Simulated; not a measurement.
# Tb2P3As, a composed functional: a self-consistent calculation at fixed positions

Program: an electronic-structure code (development build), plane waves with its own PAW datasets. The cell is a crystal's, with a point defect. It was generated, and needn't be a real material.

## Input

Lengths are in Å, energies in eV and positions fractional. Keys for the starting density, mixing and convergence are left out.

```yaml
crystal:
  lattice:
    - [3.773851, 0.009315, -0.004876]
    - [0.009315, 3.75328, 0.00153]
    - [-0.009959, 0.003126, 7.686829]
  atoms:
    - { symbol: Tb, position: [0.065088, 0.512204, 0.264035] }
    - { symbol: Tb, position: [0.437544, 0.05517, 0.727283] }
    - { symbol: P, position: [0.965802, 0.545078, 0.651924] }
    - { symbol: As, position: [0.480228, 0.978148, 0.336776] }
    - { symbol: P, position: [0.99563, 0.986628, 0.967134] }
    - { symbol: P, position: [0.561244, 0.455, 0.016149] }
kpoints:
  mp_grid: { grid: [5, 5, 3], shift: [0.5, 0.0, 0.5] }
magnetization:
  spin_polarized: false
scf:
  occupations: { method: fermi_dirac }
  lower_state_search: "off"
hamiltonian:
  pseudopotentials: { kind: paw }
  xc:
    exchange: { pbe: { weight: 1.0, kappa: 1.205, mu: 0.2642 } }
    correlation: pbe
total_charge: -1
basis:
  ecutwfc: 420
```

## Result

- Free energy: -27175.3711 eV per cell, -4529.2285 eV per atom (its zero depends on the PAW datasets)
- Energy extrapolated to zero smearing: -27174.7656 eV per cell
- Valence electrons: 69
- k-points at the start of the run: 38
- Spin: not polarised

Electrons near each atom are the smooth valence density's integral over a sphere (radii in Å: Tb 1.40, P 1.39, As 1.40). The spheres may overlap, only waves up to 11 Å⁻¹ are summed, and the values aren't ionic charges.

| Atom | Electrons |
|---|---|
| Tb 1 | 17.39 |
| Tb 2 | 17.31 |
| P 3 | 4.67 |
| As 4 | 14.44 |
| P 5 | 4.70 |
| P 6 | 4.69 |

Long-wave Fourier components of the smooth valence density, as its integral over the cell times exp(-iG·r), in electrons:

| h k l | d, Å | Re | Im |
|---|---|---|---|
| 0 0 1 | 7.687 | -5.30 | -8.10 |
| 0 0 2 | 3.843 | -28.1 | 6.77 |
| 1 0 0 | 3.774 | -8.67 | -10.5 |
| 0 1 0 | 3.753 | 8.11 | -1.77 |
| 1 0 -1 | 3.391 | 6.78 | 14.0 |
| 1 0 1 | 3.384 | 3.34 | -9.10 |
| 0 1 1 | 3.374 | 1.10 | 13.1 |
| 0 1 -1 | 3.372 | -10.8 | -15.2 |
| 1 0 -2 | 2.696 | 2.62 | 13.4 |
| 1 0 2 | 2.689 | 4.72 | 4.76 |
| 0 1 2 | 2.686 | -5.02 | 7.37 |
| 0 1 -2 | 2.684 | -1.04 | -4.03 |
| 1 1 0 | 2.668 | -27.4 | 2.12 |
| 1 -1 0 | 2.655 | -25.6 | -5.07 |

This state isn't known to be the ground state.
